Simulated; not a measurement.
# F6MgPd, PBE with spin-orbit coupling: a self-consistent calculation at fixed positions

Program: an electronic-structure code (development build), plane waves with its own PAW datasets. The cell is strained, with displaced atoms. It was generated, and needn't be a real material.

## Input

Lengths are in Å, energies in eV and positions fractional. Keys for the starting density, mixing and convergence are left out.

```yaml
crystal:
  lattice:
    - [2.547842, 4.375461, 0.07534]
    - [-2.561905, 4.383581, 0.074392]
    - [0.005543, -2.841681, 4.466201]
  atoms:
    - { symbol: F, position: [0.24682, 0.614848, 0.774441] }
    - { symbol: F, position: [0.910638, 0.24863, 0.781266] }
    - { symbol: F, position: [0.625965, 0.912013, 0.783301] }
    - { symbol: F, position: [0.7507, 0.374239, 0.224914] }
    - { symbol: F, position: [0.090727, 0.74976, 0.223358] }
    - { symbol: F, position: [0.36882, 0.087842, 0.217964] }
    - { symbol: Mg, position: [0.501612, 0.50998, 0.50862] }
    - { symbol: Pd, position: [0.994053, 0.002373, 0.004874], spin: 1, spin_axis: [0.00105, -0.53682, 0.8437] }
kpoints:
  mp_grid: { grid: [4, 4, 4], shift: [0.5, 0.0, 0.5] }
magnetization:
  noncollinear: true
  spin_orbit: true
scf:
  occupations: { method: fermi_dirac, width: 0.081 }
hamiltonian:
  pseudopotentials: { kind: paw_fr }
  xc: pbe
basis:
  ecutwfc: 420
```

## Result

- Free energy: -13748.7709 eV per cell, -1718.5964 eV per atom (its zero depends on the PAW datasets)
- Energy extrapolated to zero smearing: -13748.7709 eV per cell
- Valence electrons: 70
- k-points at the start of the run: 64
- Spin: spinor wavefunctions, with every site's spin moment under 0.01 μB

Electrons near each atom are the smooth valence density's integral over a sphere (radii in Å: F 0.96, Mg 1.40, Pd 1.40). The spheres may overlap, only waves up to 11 Å⁻¹ are summed, and the values aren't ionic charges.

| Atom | Electrons |
|---|---|
| F 1 | 6.71 |
| F 2 | 6.73 |
| F 3 | 6.74 |
| F 4 | 6.74 |
| F 5 | 6.74 |
| F 6 | 6.72 |
| Mg 7 | 9.15 |
| Pd 8 | 18.53 |

Long-wave Fourier components of the smooth valence density, as its integral over the cell times exp(-iG·r), in electrons:

| h k l | d, Å | Re | Im |
|---|---|---|---|
| 0 0 1 | 4.514 | 13.0 | -0.02 |
| 0 1 0 | 4.222 | 7.48 | -0.01 |
| 1 0 0 | 4.213 | 7.92 | 0.39 |
| 1 1 -1 | 4.124 | 7.63 | 1.14 |
| 1 1 0 | 3.735 | 23.5 | -0.11 |
| 0 1 -1 | 3.672 | 23.6 | 0.17 |
| 1 0 -1 | 3.664 | 23.4 | 1.36 |
| 0 1 1 | 2.710 | 15.5 | -1.65 |
| 1 0 1 | 2.708 | 14.6 | -0.31 |
| 1 1 -2 | 2.635 | 14.3 | 0.93 |
| 1 -1 0 | 2.555 | 2.27 | 1.07 |
| 1 2 -1 | 2.538 | 2.73 | -0.56 |
| 2 1 -1 | 2.531 | 1.09 | 0.13 |
| 1 1 1 | 2.340 | 1.39 | 0.30 |

This state isn't known to be the ground state.
